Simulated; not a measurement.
# Nd2Cs2N4, PBE +U: a self-consistent calculation at fixed positions

Program: an electronic-structure code (development build), plane waves with its own PAW datasets. The cell is a known structure type with other elements put in, at an estimated volume. It was generated, and needn't be a real material.

## Input

Lengths are in Å, energies in eV and positions fractional. Keys for the starting density, mixing and convergence are left out.

```yaml
crystal:
  lattice:
    - [1.86399098, 1.07617533, 6.68809881]
    - [-1.86399098, 3.22852599, 0.0]
    - [1.86399098, 5.38087664, -6.68809881]
  atoms:
    - { symbol: Nd, position: [0.0, 0.5, 0.5], spin: 2.1 }
    - { symbol: Nd, position: [0.5, 0.5, 0.0], spin: 2.1 }
    - { symbol: Cs, position: [0.0, 0.0, 0.0] }
    - { symbol: Cs, position: [0.5, 0.0, 0.5] }
    - { symbol: "N", position: [0.44, 0.22, 0.78] }
    - { symbol: "N", position: [0.94, 0.22, 0.28] }
    - { symbol: "N", position: [0.06, 0.78, 0.72] }
    - { symbol: "N", position: [0.56, 0.78, 0.22] }
  symmetry: { detect: false, time_reversal: true }
kpoints:
  mp_grid: { grid: [4, 6, 3], shift: [0.0, 0.0, 0.0] }
magnetization:
  spin_polarized: true
scf:
  occupations: { method: fermi_dirac, width: 0.0177 }
hamiltonian:
  pseudopotentials: { kind: paw }
  xc: pbe
  hubbard:
    projectors: all-electron-ortho-atomic
    sites: [{ species: Nd, l: f, u_eff: 2.1 }]
basis:
  ecutwfc: 420
```

## Result

- Free energy: -27539.4088 eV per cell, -3442.4261 eV per atom (its zero depends on the PAW datasets)
- Energy extrapolated to zero smearing: -27539.4072 eV per cell
- Valence electrons: 66
- k-points at the start of the run: 38
- Spin: collinear
- Total spin moment of the cell: about 2.0 μB

Electrons near each atom are the smooth valence density's integral over a sphere (radii in Å: Nd 1.40, Cs 1.40, N 1.02). The spheres may overlap, only waves up to 11 Å⁻¹ are summed, and the values aren't ionic charges. The spin moments are the program's own, from other spheres that don't overlap.

| Atom | Electrons | Spin moment, μB |
|---|---|---|
| Nd 1 | 11.67 | 2.57 |
| Nd 2 | 11.67 | 2.57 |
| Cs 3 | 6.74 | -0.03 |
| Cs 4 | 6.74 | -0.03 |
| N 5 | 4.65 | -0.73 |
| N 6 | 4.65 | -0.73 |
| N 7 | 4.65 | -0.73 |
| N 8 | 4.65 | -0.73 |

Long-wave Fourier components of the smooth valence density, as its integral over the cell times exp(-iG·r), in electrons:

| h k l | d, Å | Re | Im |
|---|---|---|---|
| 1 0 -1 | 6.688 | -19.7 | 0.00 |
| 2 0 -2 | 3.344 | 15.6 | 0.00 |
| 0 1 0 | 3.188 | -4.47 | 0.00 |
| 1 0 1 | 3.188 | -4.46 | 0.00 |
| 0 1 2 | 3.188 | -4.46 | 0.00 |
| 1 -1 -1 | 3.073 | 6.55 | 0.00 |
| 0 0 2 | 3.073 | 6.48 | 0.00 |
| 1 1 1 | 3.073 | 6.48 | 0.00 |
| 1 1 -1 | 2.715 | 25.3 | 0.00 |
| 2 0 0 | 2.715 | 25.5 | 0.00 |
| 1 -1 -3 | 2.715 | 25.5 | 0.00 |
| 2 -1 -2 | 2.515 | 2.87 | 0.00 |
| 1 0 -3 | 2.515 | 2.87 | 0.00 |
| 2 1 0 | 2.515 | 2.86 | 0.00 |

This state isn't known to be the ground state. An open f shell has many self-consistent states, and a run often ends in a higher one.
